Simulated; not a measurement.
# Pd2Si2Eu, PBE +U: a self-consistent calculation at fixed positions

Program: an electronic-structure code (development build), plane waves with its own PAW datasets. The cell is a known structure type with other elements put in, at an estimated volume. It was generated, and needn't be a real material.

## Input

Lengths are in Å, energies in eV and positions fractional. Keys for the starting density, mixing and convergence are left out.

```yaml
crystal:
  lattice:
    - [0.0, 4.18343212, 0.0]
    - [4.18343212, 0.0, 0.0]
    - [2.09171606, 2.09171606, -4.95126442]
  atoms:
    - { symbol: Pd, position: [0.75, 0.25, 0.5] }
    - { symbol: Pd, position: [0.25, 0.75, 0.5] }
    - { symbol: Si, position: [0.39, 0.39, 0.22] }
    - { symbol: Si, position: [0.61, 0.61, 0.78] }
    - { symbol: Eu, position: [0.0, 0.0, 0.0] }
kpoints:
  mp_grid: { grid: [5, 5, 4], shift: [0.0, 0.0, 0.5] }
magnetization:
  spin_polarized: true
scf:
  occupations: { method: fermi_dirac }
hamiltonian:
  pseudopotentials: { kind: paw }
  xc: pbe
  hubbard:
    projectors: all-electron-ortho-atomic
    sites:
      - { species: Eu, l: f, u_eff: 2.38 }
      - { species: Pd, l: d, u_eff: 1.15 }
basis:
  ecutwfc: 420
```

## Result

- Free energy: -23986.7191 eV per cell, -4797.3438 eV per atom (its zero depends on the PAW datasets)
- Energy extrapolated to zero smearing: -23986.6583 eV per cell
- Valence electrons: 61
- k-points at the start of the run: 30
- Spin: collinear
- Total spin moment of the cell: about 6.9 μB

Electrons near each atom are the smooth valence density's integral over a sphere (radii in Å: Pd 1.40, Si 1.40, Eu 1.40). The spheres may overlap, only waves up to 11 Å⁻¹ are summed, and the values aren't ionic charges. The spin moments are the program's own, from other spheres that don't overlap.

| Atom | Electrons | Spin moment, μB |
|---|---|---|
| Pd 1 | 17.49 | 0.01 |
| Pd 2 | 17.49 | 0.01 |
| Si 3 | 3.70 | -0.01 |
| Si 4 | 3.70 | -0.01 |
| Eu 5 | 14.87 | 6.69 |

Long-wave Fourier components of the smooth valence density, as its integral over the cell times exp(-iG·r), in electrons:

| h k l | d, Å | Re | Im |
|---|---|---|---|
| 0 0 1 | 4.951 | -16.0 | 0.00 |
| 0 1 0 | 3.854 | 8.84 | 0.00 |
| 0 1 1 | 3.854 | 8.84 | 0.00 |
| 1 0 0 | 3.854 | 8.84 | 0.00 |
| 1 0 1 | 3.854 | 8.84 | 0.00 |
| 1 1 1 | 2.958 | -11.4 | 0.00 |
| 1 -1 0 | 2.958 | -11.4 | 0.00 |
| 0 1 2 | 2.591 | 8.94 | 0.00 |
| 0 1 -1 | 2.591 | 8.94 | 0.00 |
| 1 0 2 | 2.591 | 8.94 | 0.00 |
| 1 0 -1 | 2.591 | 8.94 | 0.00 |
| 1 1 0 | 2.539 | 28.5 | 0.00 |
| 1 1 2 | 2.539 | 28.5 | 0.00 |
| 1 -1 1 | 2.539 | 28.5 | 0.00 |

This state isn't known to be the ground state.
